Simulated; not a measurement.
# Ti2NdGe2, a composed functional: a self-consistent calculation at fixed positions

Program: an electronic-structure code (development build), plane waves with its own PAW datasets. The cell is a known structure type with other elements put in, at an estimated volume. It was generated, and needn't be a real material.

## Input

Lengths are in Å, energies in eV and positions fractional. Keys for the starting density, mixing and convergence are left out.

```yaml
crystal:
  lattice:
    - [0.0, 4.13610676, 0.0]
    - [4.13610676, 0.0, 0.0]
    - [2.06805338, 2.06805338, -5.16637344]
  atoms:
    - { symbol: Ti, position: [0.75, 0.25, 0.5], spin: 1.0 }
    - { symbol: Ti, position: [0.25, 0.75, 0.5], spin: 1.0 }
    - { symbol: Nd, position: [0.0, 0.0, 0.0], spin: 3.0 }
    - { symbol: Ge, position: [0.375, 0.375, 0.25], spin: 0.0 }
    - { symbol: Ge, position: [0.625, 0.625, 0.75], spin: 0.0 }
kpoints:
  mp_grid: { grid: [3, 3, 2], shift: [0, 0, 0] }
magnetization:
  spin_polarized: true
scf:
  occupations: { method: cold, width: 0.0197 }
hamiltonian:
  pseudopotentials: { kind: paw }
  xc:
    exchange: pbe
    correlation: pbe
    exx: { coeff: 0.261, omega: 0.329 }
basis:
  ecutwfc: 420
```

## Result

The hybrid ran on the mesh above. Its free energy and density were then corrected to a 5×5×4 mesh, by adding the change that a PBE run showed between the two meshes.

- Free energy: -20926.3180 eV per cell, -4185.2636 eV per atom (its zero depends on the PAW datasets)
- Valence electrons: 66
- Spin: collinear
- Total spin moment of the cell: about 4.1 μB

Electrons near each atom are the smooth valence density's integral over a sphere (radii in Å: Ti 1.40, Nd 1.40, Ge 1.40). The spheres may overlap, only waves up to 11 Å⁻¹ are summed, and the values aren't ionic charges. The spin moments are the program's own, from other spheres that don't overlap.

| Atom | Electrons | Spin moment, μB |
|---|---|---|
| Ti 1 | 11.26 | 0.24 |
| Ti 2 | 11.26 | 0.24 |
| Nd 3 | 11.61 | 3.05 |
| Ge 4 | 13.56 | -0.02 |
| Ge 5 | 13.56 | -0.02 |

Long-wave Fourier components of the smooth valence density, as its integral over the cell times exp(-iG·r), in electrons:

| h k l | d, Å | Re | Im |
|---|---|---|---|
| 0 0 1 | 5.166 | -9.49 | 0.00 |
| 0 1 0 | 3.840 | -7.10 | 0.00 |
| 0 1 1 | 3.840 | -7.09 | 0.00 |
| 1 0 0 | 3.840 | -7.09 | 0.00 |
| 1 0 1 | 3.840 | -7.09 | 0.00 |
| 1 1 1 | 2.925 | 11.2 | 0.00 |
| 1 -1 0 | 2.925 | 11.2 | 0.00 |
| 0 1 2 | 2.647 | 18.2 | 0.00 |
| 0 1 -1 | 2.647 | 18.2 | 0.00 |
| 1 0 2 | 2.647 | 18.2 | 0.00 |
| 1 0 -1 | 2.647 | 18.2 | 0.00 |
| 0 0 2 | 2.583 | 0.16 | 0.00 |
| 1 1 0 | 2.545 | 17.5 | 0.00 |
| 1 1 2 | 2.545 | 17.6 | 0.00 |

This state isn't known to be the ground state. An open f shell has many self-consistent states, and a run often ends in a higher one.
